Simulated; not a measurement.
# Cu2ZnOsS4, r2SCAN: a self-consistent calculation at fixed positions

Program: an electronic-structure code (development build), plane waves with its own PAW datasets. The cell is a known structure type with other elements put in, at an estimated volume. It was generated, and needn't be a real material.

## Input

Lengths are in Å, energies in eV and positions fractional. Keys for the starting density, mixing and convergence are left out.

```yaml
crystal:
  lattice:
    - [0.0, 5.291429, 0.0]
    - [5.291429, 0.0, 0.0]
    - [2.645714, 2.645714, -5.282276]
  atoms:
    - { symbol: Cu, position: [0.0, 0.0, 0.0] }
    - { symbol: Cu, position: [0.75, 0.25, 0.5] }
    - { symbol: Zn, position: [0.25, 0.75, 0.5] }
    - { symbol: Os, position: [0.5, 0.5, 0.0] }
    - { symbol: S, position: [0.37161, 0.88441, 0.74358] }
    - { symbol: S, position: [0.11559, 0.11519, 0.25642] }
    - { symbol: S, position: [0.88481, 0.37201, 0.74358] }
    - { symbol: S, position: [0.62799, 0.62839, 0.25642] }
kpoints:
  mp_grid: { grid: [4, 4, 4], shift: [0.0, 0.0, 0.5] }
magnetization:
  spin_polarized: false
scf:
  occupations: { method: fermi_dirac, width: 0.0269 }
  lower_state_search: "off"
hamiltonian:
  pseudopotentials: { kind: paw }
  xc: r2scan
basis:
  ecutwfc: 500
```

## Result

- Free energy: -31611.3281 eV per cell, -3951.4160 eV per atom (its zero depends on the PAW datasets)
- Energy extrapolated to zero smearing: -31611.3279 eV per cell
- Valence electrons: 90
- k-points at the start of the run: 12
- Spin: not polarised

Electrons near each atom are the smooth valence density's integral over a sphere (radii in Å: Cu 1.40, Zn 1.40, Os 1.40, S 1.32). The spheres may overlap, only waves up to 11 Å⁻¹ are summed, and the values aren't ionic charges.

| Atom | Electrons |
|---|---|
| Cu 1 | 18.93 |
| Cu 2 | 18.89 |
| Zn 3 | 11.73 |
| Os 4 | 14.85 |
| S 5 | 5.53 |
| S 6 | 5.53 |
| S 7 | 5.53 |
| S 8 | 5.53 |

Long-wave Fourier components of the smooth valence density, as its integral over the cell times exp(-iG·r), in electrons:

| h k l | d, Å | Re | Im |
|---|---|---|---|
| 0 0 1 | 5.282 | 1.89 | 0.00 |
| 0 1 0 | 4.731 | 4.89 | -6.71 |
| 1 0 0 | 4.731 | 4.89 | 6.71 |
| 0 1 1 | 4.731 | 4.89 | 6.71 |
| 1 0 1 | 4.731 | 4.89 | -6.71 |
| 1 1 1 | 3.742 | 1.50 | 0.00 |
| 1 -1 0 | 3.742 | 1.50 | 0.00 |
| 1 1 0 | 3.053 | 47.0 | -10.8 |
| 1 1 2 | 3.053 | 47.0 | 10.8 |
| 1 -1 1 | 3.053 | 47.0 | -10.8 |
| 1 -1 -1 | 3.053 | 47.0 | 10.8 |
| 0 1 2 | 2.932 | 5.33 | -6.11 |
| 0 1 -1 | 2.932 | 5.33 | 6.11 |
| 1 0 2 | 2.932 | 5.33 | 6.11 |

This state isn't known to be the ground state.
